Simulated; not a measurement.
# OH2, r2SCAN: a self-consistent calculation at fixed positions

Program: an electronic-structure code (development build), plane waves with its own PAW datasets. The system is an isolated atom, molecule or cluster in a periodic box.

## Input

Lengths are in Å, energies in eV and positions fractional. Keys for the starting density, mixing and convergence are left out.

```yaml
crystal:
  lattice:
    - [11.820546, 0.0, 0.0]
    - [0.0, 12.529228, 0.0]
    - [0.0, 0.0, 11.916582]
  atoms:
    - { symbol: O, position: [0.491270249, 0.476113905, 0.47076721] }
    - { symbol: H, position: [0.474591976, 0.552252058, 0.490564771] }
    - { symbol: H, position: [0.525408024, 0.447747942, 0.52923279] }
kpoints:
  mp_grid: { grid: [1, 1, 1], shift: [0.0, 0.0, 0.0] }
magnetization:
  spin_polarized: false
scf:
  occupations: { method: fermi_dirac, width: 0.0191 }
  lower_state_search: "off"
hamiltonian:
  pseudopotentials: { kind: paw }
  xc: r2scan
basis:
  ecutwfc: 500
```

## Result

- Free energy: -600.1240 eV per cell, -200.0413 eV per atom (its zero depends on the PAW datasets)
- Energy extrapolated to zero smearing: -600.1240 eV per cell
- Valence electrons: 8
- k-points at the start of the run: 1
- Spin: not polarised

Electrons near each atom are the smooth valence density's integral over a sphere (radii in Å: O 0.95, H 0.66). The spheres may overlap, only waves up to 11 Å⁻¹ are summed, and the values aren't ionic charges.

| Atom | Electrons |
|---|---|
| O 1 | 6.04 |
| H 2 | 0.96 |
| H 3 | 1.32 |

Long-wave Fourier components of the smooth valence density, as its integral over the cell times exp(-iG·r), in electrons:

| h k l | d, Å | Re | Im |
|---|---|---|---|
| 0 1 0 | 12.529 | -7.69 | -0.97 |
| 0 0 1 | 11.917 | -7.68 | -1.11 |
| 1 0 0 | 11.820 | -7.76 | -0.36 |
| 0 1 1 | 8.635 | 7.25 | 2.00 |
| 0 1 -1 | 8.635 | 7.52 | -0.15 |
| 1 1 0 | 8.598 | 7.45 | 1.29 |
| 1 -1 0 | 8.598 | 7.48 | -0.60 |
| 1 0 1 | 8.392 | 7.38 | 1.42 |
| 1 0 -1 | 8.392 | 7.52 | -0.73 |
| 1 1 1 | 6.973 | -6.97 | -2.27 |
| 1 1 -1 | 6.973 | -7.36 | -0.20 |
| 1 -1 1 | 6.973 | -7.24 | -0.49 |
| 1 -1 -1 | 6.973 | -7.12 | 1.63 |
| 0 2 0 | 6.265 | 6.84 | 1.80 |

This state isn't known to be the ground state.
